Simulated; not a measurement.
# Ru8Se16, a composed functional: a self-consistent calculation at fixed positions

Program: an electronic-structure code (development build), plane waves with its own PAW datasets. The cell is a crystal's, with a point defect. It was generated, and needn't be a real material.

## Input

Lengths are in Å, energies in eV and positions fractional. Keys for the starting density, mixing and convergence are left out.

```yaml
crystal:
  lattice:
    - [5.9976, -0.119065, -5.934323]
    - [-0.049466, 6.108474, 0.069599]
    - [6.079901, 0.020133, 6.016624]
  atoms:
    - { symbol: Ru, position: [0.99905, 0.972848, 0.998318] }
    - { symbol: Ru, position: [0.484801, 0.980021, 0.517245] }
    - { symbol: Ru, position: [0.006109, 0.962847, 0.482337] }
    - { symbol: Ru, position: [0.493025, 0.951571, 0.998717] }
    - { symbol: Ru, position: [0.235657, 0.500898, 0.238539] }
    - { symbol: Ru, position: [0.782986, 0.47526, 0.747461] }
    - { symbol: Se, position: [0.260153, 0.479329, 0.754394] }
    - { symbol: Ru, position: [0.756753, 0.512067, 0.256433] }
    - { symbol: Ru, position: [0.954668, 0.350265, 0.39801] }
    - { symbol: Se, position: [0.495692, 0.386467, 0.856927] }
    - { symbol: Se, position: [0.123471, 0.609072, 0.022359] }
    - { symbol: Se, position: [0.618282, 0.622805, 0.491628] }
    - { symbol: Se, position: [0.180914, 0.133844, 0.754927] }
    - { symbol: Se, position: [0.601607, 0.106448, 0.210243] }
    - { symbol: Se, position: [0.297349, 0.880347, 0.372241] }
    - { symbol: Se, position: [0.757725, 0.949166, 0.868649] }
    - { symbol: Se, position: [0.963491, 0.645189, 0.639929] }
    - { symbol: Se, position: [0.473623, 0.642615, 0.142221] }
    - { symbol: Se, position: [0.403854, 0.388803, 0.526732] }
    - { symbol: Se, position: [0.882979, 0.391726, 0.012226] }
    - { symbol: Se, position: [0.363963, 0.860145, 0.732483] }
    - { symbol: Se, position: [0.847837, 0.940173, 0.231334] }
    - { symbol: Se, position: [0.225243, 0.095995, 0.144459] }
    - { symbol: Se, position: [0.742528, 0.069251, 0.65659] }
kpoints:
  mp_grid: { grid: [2, 3, 2], shift: [0.5, 0.5, 0.0] }
magnetization:
  spin_polarized: false
scf:
  occupations: { method: fermi_dirac, width: 0.1473 }
  lower_state_search: "off"
hamiltonian:
  pseudopotentials: { kind: paw }
  xc: { exchange: slater, correlation: lyp }
basis:
  ecutwfc: 420
```

## Result

- Free energy: -131163.0277 eV per cell, -5465.1262 eV per atom (its zero depends on the PAW datasets)
- Energy extrapolated to zero smearing: -131162.4888 eV per cell
- Valence electrons: 384
- k-points at the start of the run: 6
- Spin: not polarised

Electrons near each atom are the smooth valence density's integral over a sphere (radii in Å: Ru 1.40, Se 1.40). The spheres may overlap, only waves up to 11 Å⁻¹ are summed, and the values aren't ionic charges.

| Atom | Electrons |
|---|---|
| Ru 1 | 15.39 |
| Ru 2 | 15.78 |
| Ru 3 | 15.10 |
| Ru 4 | 15.48 |
| Ru 5 | 15.36 |
| Ru 6 | 15.54 |
| Se 7 | 15.54 |
| Ru 8 | 15.27 |
| Ru 9 | 15.03 |
| Se 10 | 15.10 |
| Se 11 | 15.40 |
| Se 12 | 15.24 |
| Se 13 | 15.30 |
| Se 14 | 15.27 |
| Se 15 | 15.55 |
| Se 16 | 15.77 |
| Se 17 | 15.71 |
| Se 18 | 15.35 |
| Se 19 | 15.20 |
| Se 20 | 15.17 |
| Se 21 | 15.51 |
| Se 22 | 15.24 |
| Se 23 | 15.12 |
| Se 24 | 15.64 |

Long-wave Fourier components of the smooth valence density, as its integral over the cell times exp(-iG·r), in electrons:

| h k l | d, Å | Re | Im |
|---|---|---|---|
| 0 0 1 | 8.553 | 3.17 | 2.97 |
| 1 0 0 | 8.434 | -7.34 | 0.04 |
| 0 1 0 | 6.107 | 10.5 | 8.22 |
| 1 0 1 | 6.038 | 10.1 | -6.16 |
| 1 0 -1 | 5.974 | 9.39 | 0.27 |
| 1 -1 0 | 5.013 | -8.63 | 8.93 |
| 0 1 1 | 4.981 | 10.2 | -8.29 |
| 0 1 -1 | 4.958 | -3.49 | -1.14 |
| 1 1 0 | 4.882 | 0.42 | -4.42 |
| 1 -1 1 | 4.329 | -2.07 | 17.9 |
| 1 -1 -1 | 4.321 | -16.6 | 6.01 |
| 0 0 2 | 4.277 | -14.3 | -19.3 |
| 1 1 1 | 4.258 | -14.7 | 6.20 |
| 1 1 -1 | 4.222 | 17.4 | 20.0 |

This state isn't known to be the ground state.
